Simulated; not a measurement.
# Mg4Zr2, a composed functional: a self-consistent calculation at fixed positions

Program: an electronic-structure code (development build), plane waves with its own PAW datasets. The cell is a known structure type with other elements put in, at an estimated volume. It was generated, and needn't be a real material.

## Input

Lengths are in Å, energies in eV and positions fractional. Keys for the starting density, mixing and convergence are left out.

```yaml
crystal:
  lattice:
    - [0.0, 3.559471, 3.559471]
    - [3.559471, 0.0, 3.559471]
    - [3.559471, 3.559471, 0.0]
  atoms:
    - { symbol: Mg, position: [0.625, 0.625, 0.625] }
    - { symbol: Mg, position: [0.125, 0.625, 0.625] }
    - { symbol: Mg, position: [0.625, 0.625, 0.125] }
    - { symbol: Mg, position: [0.625, 0.125, 0.625] }
    - { symbol: Zr, position: [0.0, 0.0, 0.0] }
    - { symbol: Zr, position: [0.25, 0.25, 0.25] }
kpoints:
  mp_grid: { grid: [3, 3, 3], shift: [0, 0, 0] }
magnetization:
  spin_polarized: false
scf:
  occupations: { method: fermi_dirac, width: 0.1022 }
hamiltonian:
  pseudopotentials: { kind: paw }
  xc:
    exchange: pbe
    correlation: pbe
    exx: { coeff: 0.123, omega: 0.13 }
basis:
  ecutwfc: 420
```

## Result

The hybrid ran on the mesh above. Its free energy and density were then corrected to a 5×5×5 mesh, by adding the change that a PBE run showed between the two meshes.

- Free energy: -16060.0117 eV per cell, -2676.6686 eV per atom (its zero depends on the PAW datasets)
- Valence electrons: 64
- k-points at the start of the run: 4
- Spin: not polarised

Electrons near each atom are the smooth valence density's integral over a sphere (radii in Å: Mg 1.40, Zr 1.40). The spheres may overlap, only waves up to 11 Å⁻¹ are summed, and the values aren't ionic charges.

| Atom | Electrons |
|---|---|
| Mg 1 | 9.72 |
| Mg 2 | 9.72 |
| Mg 3 | 9.72 |
| Mg 4 | 9.72 |
| Zr 5 | 10.29 |
| Zr 6 | 10.29 |

Long-wave Fourier components of the smooth valence density, as its integral over the cell times exp(-iG·r), in electrons:

| h k l | d, Å | Re | Im |
|---|---|---|---|
| 0 0 1 | 4.110 | -3.43 | 3.43 |
| 0 1 0 | 4.110 | -3.43 | 3.43 |
| 1 0 0 | 4.110 | -3.43 | 3.43 |
| 1 1 1 | 4.110 | -3.43 | -3.43 |
| 1 1 2 | 2.517 | 9.27 | 0.00 |
| 1 -1 0 | 2.517 | 9.27 | 0.00 |
| 0 1 -1 | 2.517 | 9.27 | 0.00 |
| 1 0 -1 | 2.517 | 9.27 | 0.00 |
| 1 2 1 | 2.517 | 9.27 | 0.00 |
| 2 1 1 | 2.517 | 9.27 | 0.00 |
| 0 1 2 | 2.146 | 12.1 | 12.1 |
| 0 2 1 | 2.146 | 12.1 | 12.1 |
| 1 0 2 | 2.146 | 12.1 | 12.1 |
| 1 1 -1 | 2.146 | 12.1 | -12.1 |

This state isn't known to be the ground state.
